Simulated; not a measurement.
# Sn2Hf2Pd2, a composed functional: a self-consistent calculation at fixed positions

Program: an electronic-structure code (development build), plane waves with its own PAW datasets. The cell is strained, with displaced atoms. It was generated, and needn't be a real material.

## Input

Lengths are in Å, energies in eV and positions fractional. Keys for the starting density, mixing and convergence are left out.

```yaml
crystal:
  lattice:
    - [-3.411568, 6.632035, 3.123758]
    - [3.238946, -0.122764, 3.196663]
    - [3.143067, 3.19521, -0.026885]
  atoms:
    - { symbol: Sn, position: [0.232477, 0.744819, 0.54812] }
    - { symbol: Sn, position: [0.759677, 0.222308, 0.506523] }
    - { symbol: Hf, position: [0.986943, 0.011025, 0.024716] }
    - { symbol: Hf, position: [0.5035, 0.48298, 0.024301] }
    - { symbol: Pd, position: [0.130628, 0.353793, 0.250133] }
    - { symbol: Pd, position: [0.625067, 0.876849, 0.243843] }
kpoints:
  mp_grid: { grid: [1, 3, 3], shift: [0, 0, 0] }
magnetization:
  spin_polarized: false
scf:
  occupations: { method: gaussian, width: 0.0167 }
hamiltonian:
  pseudopotentials: { kind: paw }
  xc: { exchange: pbesol, correlation: pbesol, exx: { coeff: 0.276 } }
basis:
  ecutwfc: 420
```

## Result

The hybrid ran on the mesh above. Its free energy and density were then corrected to a 3×5×5 mesh, by adding the change that a PBEsol run showed between the two meshes.

- Free energy: -57083.9725 eV per cell, -9513.9954 eV per atom (its zero depends on the PAW datasets)
- Valence electrons: 116
- k-points at the start of the run: 5
- Spin: not polarised

Electrons near each atom are the smooth valence density's integral over a sphere (radii in Å: Sn 1.40, Hf 1.40, Pd 1.40). The spheres may overlap, only waves up to 11 Å⁻¹ are summed, and the values aren't ionic charges.

| Atom | Electrons |
|---|---|
| Sn 1 | 12.34 |
| Sn 2 | 12.38 |
| Hf 3 | 23.77 |
| Hf 4 | 23.69 |
| Pd 5 | 17.61 |
| Pd 6 | 17.58 |

Long-wave Fourier components of the smooth valence density, as the integral over the cell of the density times exp(-iG·r), in electrons:

| h k l | d, Å | Re | Im |
|---|---|---|---|
| 1 0 0 | 7.553 | 1.67 | 2.13 |
| 0 1 0 | 3.905 | 2.99 | -4.72 |
| 1 0 1 | 3.903 | 0.42 | 2.60 |
| 0 1 1 | 3.836 | -5.30 | -4.35 |
| 1 -1 0 | 3.833 | 22.0 | 29.2 |
| 2 0 0 | 3.777 | 18.9 | -25.8 |
| 0 0 1 | 3.688 | 20.2 | -29.6 |
| 1 1 1 | 3.647 | 17.8 | 23.3 |
| 2 0 1 | 3.282 | 28.6 | -5.13 |
| 1 -1 -1 | 3.230 | 27.3 | 9.86 |
| 1 1 0 | 3.191 | 28.4 | 2.84 |
| 2 -1 0 | 3.078 | -2.59 | 4.98 |
| 1 0 -1 | 2.930 | -3.76 | 1.15 |
| 2 1 1 | 2.918 | 0.20 | 0.75 |

This state isn't known to be the ground state.
